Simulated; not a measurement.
# Cu2Si2Gd, r2SCAN: a self-consistent calculation at fixed positions

Program: an electronic-structure code (development build), plane waves with its own PAW datasets. The cell matches entry 1537732 of the Crystallography Open Database, at 0.966 times its volume per atom.

## Input

Lengths are in Å, energies in eV and positions fractional. Keys for the starting density, mixing and convergence are left out.

```yaml
crystal:
  lattice:
    - [-1.93846906, 1.93846906, 4.93909265]
    - [1.93846906, -1.93846906, 4.93909265]
    - [1.93846906, 1.93846906, -4.93909265]
  atoms:
    - { symbol: Cu, position: [0.75, 0.25, 0.5] }
    - { symbol: Cu, position: [0.25, 0.75, 0.5] }
    - { symbol: Si, position: [0.368, 0.368, 0.0] }
    - { symbol: Si, position: [0.632, 0.632, 0.0] }
    - { symbol: Gd, position: [0.0, 0.0, 0.0] }
kpoints:
  mp_grid: { grid: [5, 5, 7], shift: [0.0, 0.0, 0.0] }
magnetization:
  spin_polarized: true
scf:
  occupations: { method: gaussian, width: 0.0769 }
hamiltonian:
  pseudopotentials: { kind: paw }
  xc: r2scan
basis:
  ecutwfc: 500
```

## Result

- Free energy: -23889.4394 eV per cell, -4777.8879 eV per atom (its zero depends on the PAW datasets)
- Energy extrapolated to zero smearing: -23889.4372 eV per cell
- Valence electrons: 64
- k-points at the start of the run: 54
- Spin: collinear
- Total spin moment of the cell: about 7.1 μB

Electrons near each atom are the smooth valence density's integral over a sphere (radii in Å: Cu 1.40, Si 1.40, Gd 1.40). The spheres may overlap, only waves up to 11 Å⁻¹ are summed, and the values aren't ionic charges. The spin moments are the program's own, from other spheres that don't overlap.

| Atom | Electrons | Spin moment, μB |
|---|---|---|
| Cu 1 | 19.25 | -0.01 |
| Cu 2 | 19.25 | -0.01 |
| Si 3 | 3.82 | -0.03 |
| Si 4 | 3.82 | -0.03 |
| Gd 5 | 15.82 | 7.07 |

Long-wave Fourier components of the smooth valence density, as its integral over the cell times exp(-iG·r), in electrons:

| h k l | d, Å | Re | Im |
|---|---|---|---|
| 1 1 -1 | 4.939 | -20.3 | 0.00 |
| 0 1 0 | 3.609 | 9.71 | 0.00 |
| 0 1 -1 | 3.609 | 9.71 | 0.00 |
| 1 0 0 | 3.609 | 9.71 | 0.00 |
| 1 0 -1 | 3.609 | 9.71 | 0.00 |
| 0 0 1 | 2.741 | -16.8 | 0.00 |
| 1 -1 0 | 2.741 | -16.8 | 0.00 |
| 1 2 -2 | 2.510 | 9.60 | 0.00 |
| 1 2 -1 | 2.510 | 9.60 | 0.00 |
| 2 1 -2 | 2.510 | 9.60 | 0.00 |
| 2 1 -1 | 2.510 | 9.60 | 0.00 |
| 2 2 -2 | 2.470 | 33.8 | 0.00 |
| 0 2 -1 | 2.397 | 34.0 | 0.00 |
| 1 1 0 | 2.397 | 34.0 | 0.00 |

This state isn't known to be the ground state.
